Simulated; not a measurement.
# Al2Sn2Se, r2SCAN: a self-consistent calculation at fixed positions

Program: an electronic-structure code (development build), plane waves with its own PAW datasets. The cell is a known structure type with other elements put in, at an estimated volume. It was generated, and needn't be a real material.

## Input

Lengths are in Å, energies in eV and positions fractional. Keys for the starting density, mixing and convergence are left out.

```yaml
crystal:
  lattice:
    - [4.140085, 0.0, 0.0]
    - [-2.070043, 3.585422, 0.0]
    - [0.0, 0.0, 7.131441]
  atoms:
    - { symbol: Al, position: [0.33333, 0.66667, 0.3773] }
    - { symbol: Al, position: [0.66667, 0.33333, 0.6227] }
    - { symbol: Sn, position: [0.33333, 0.66667, 0.7346] }
    - { symbol: Sn, position: [0.66667, 0.33333, 0.2654] }
    - { symbol: Se, position: [0.0, 0.0, 0.0] }
kpoints:
  mp_grid: { grid: [5, 5, 3], shift: [0.0, 0.0, 0.5] }
magnetization:
  spin_polarized: false
scf:
  occupations: { method: methfessel_paxton, width: 0.0116 }
  lower_state_search: "off"
hamiltonian:
  pseudopotentials: { kind: paw }
  xc: r2scan
basis:
  ecutwfc: 500
```

## Result

- Free energy: -18633.4417 eV per cell, -3726.6883 eV per atom (its zero depends on the PAW datasets)
- Energy extrapolated to zero smearing: -18633.4416 eV per cell
- Valence electrons: 50
- k-points at the start of the run: 12
- Spin: not polarised

Electrons near each atom are the smooth valence density's integral over a sphere (radii in Å: Al 1.40, Sn 1.40, Se 1.40). The spheres may overlap, only waves up to 11 Å⁻¹ are summed, and the values aren't ionic charges.

| Atom | Electrons |
|---|---|
| Al 1 | 2.40 |
| Al 2 | 2.40 |
| Sn 3 | 12.57 |
| Sn 4 | 12.57 |
| Se 5 | 14.89 |

Long-wave Fourier components of the smooth valence density, as its integral over the cell times exp(-iG·r), in electrons:

| h k l | d, Å | Re | Im |
|---|---|---|---|
| 0 0 1 | 7.131 | 9.18 | 0.00 |
| 0 1 0 | 3.585 | 1.76 | 0.00 |
| 1 0 0 | 3.585 | 1.76 | 0.00 |
| 1 -1 0 | 3.585 | 1.76 | 0.00 |
| 0 0 2 | 3.566 | -6.23 | 0.00 |
| 0 1 1 | 3.203 | -1.39 | 0.00 |
| 0 1 -1 | 3.203 | 26.8 | 0.00 |
| 1 0 1 | 3.203 | 26.8 | 0.00 |
| 1 0 -1 | 3.203 | -1.39 | 0.00 |
| 1 -1 1 | 3.203 | -1.39 | 0.00 |
| 1 -1 -1 | 3.203 | 26.8 | 0.00 |
| 0 1 2 | 2.528 | 18.5 | 0.00 |
| 0 1 -2 | 2.528 | 14.2 | 0.00 |
| 1 0 2 | 2.528 | 14.2 | 0.00 |

This state isn't known to be the ground state.
